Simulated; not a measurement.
# Pb4O6K4, r2SCAN: a self-consistent calculation at fixed positions

Program: an electronic-structure code (development build), plane waves with its own PAW datasets. The cell is a known structure type with other elements put in, at an estimated volume. It was generated, and needn't be a real material.

## Input

Lengths are in Å, energies in eV and positions fractional. Keys for the starting density, mixing and convergence are left out.

```yaml
crystal:
  lattice:
    - [6.584013, 0.0, 0.0]
    - [0.0, 6.897977, 0.0]
    - [-2.962252, 0.0, 6.073524]
  atoms:
    - { symbol: Pb, position: [0.33, 0.1243, 0.0676] }
    - { symbol: Pb, position: [0.67, 0.6243, 0.4324] }
    - { symbol: Pb, position: [0.67, 0.8757, 0.9324] }
    - { symbol: Pb, position: [0.33, 0.3757, 0.5676] }
    - { symbol: O, position: [0.3984, 0.3856, 0.2673] }
    - { symbol: O, position: [0.6016, 0.8856, 0.2327] }
    - { symbol: O, position: [0.6016, 0.6144, 0.7327] }
    - { symbol: O, position: [0.3984, 0.1144, 0.7673] }
    - { symbol: K, position: [0.1809, 0.8502, 0.4224] }
    - { symbol: K, position: [0.8191, 0.3502, 0.0776] }
    - { symbol: K, position: [0.8191, 0.1498, 0.5776] }
    - { symbol: K, position: [0.1809, 0.6498, 0.9224] }
    - { symbol: O, position: [0.0, 0.0, 0.0] }
    - { symbol: O, position: [0.0, 0.5, 0.5] }
kpoints:
  mp_grid: { grid: [3, 3, 3], shift: [0.5, 0.5, 0.0] }
magnetization:
  spin_polarized: false
scf:
  occupations: { method: gaussian, width: 0.0135 }
  lower_state_search: "off"
hamiltonian:
  pseudopotentials: { kind: paw }
  xc: r2scan
basis:
  ecutwfc: 500
```

## Result

- Free energy: -57262.8287 eV per cell, -4090.2020 eV per atom (its zero depends on the PAW datasets)
- Energy extrapolated to zero smearing: -57262.8287 eV per cell
- Valence electrons: 128
- k-points at the start of the run: 10
- Spin: not polarised

Electrons near each atom are the smooth valence density's integral over a sphere (radii in Å: Pb 1.40, O 0.95, K 1.40). The spheres may overlap, only waves up to 11 Å⁻¹ are summed, and the values aren't ionic charges.

| Atom | Electrons |
|---|---|
| Pb 1 | 12.19 |
| Pb 2 | 12.19 |
| Pb 3 | 12.19 |
| Pb 4 | 12.19 |
| O 5 | 5.67 |
| O 6 | 5.67 |
| O 7 | 5.67 |
| O 8 | 5.67 |
| K 9 | 7.86 |
| K 10 | 7.86 |
| K 11 | 7.86 |
| K 12 | 7.86 |
| O 13 | 5.66 |
| O 14 | 5.66 |

Long-wave Fourier components of the smooth valence density, as the integral over the cell of the density times exp(-iG·r), in electrons:

| h k l | d, Å | Re | Im |
|---|---|---|---|
| 1 0 0 | 5.918 | -16.7 | 0.00 |
| 0 1 1 | 4.558 | 25.7 | 0.00 |
| 0 1 -1 | 4.558 | 25.7 | 0.00 |
| 1 1 0 | 4.491 | -14.4 | 0.00 |
| 1 -1 0 | 4.491 | 14.4 | 0.00 |
| 1 1 -1 | 4.373 | -1.52 | 0.00 |
| 1 -1 -1 | 4.373 | -1.52 | 0.00 |
| 0 2 0 | 3.449 | 5.93 | 0.00 |
| 1 0 -2 | 3.367 | 22.7 | 0.00 |
| 1 1 1 | 3.145 | -10.9 | 0.00 |
| 1 -1 1 | 3.145 | -10.9 | 0.00 |
| 0 0 2 | 3.037 | 22.8 | 0.00 |
| 1 1 -2 | 3.026 | 3.23 | 0.00 |
| 1 -1 -2 | 3.026 | -3.23 | 0.00 |

This state isn't known to be the ground state.
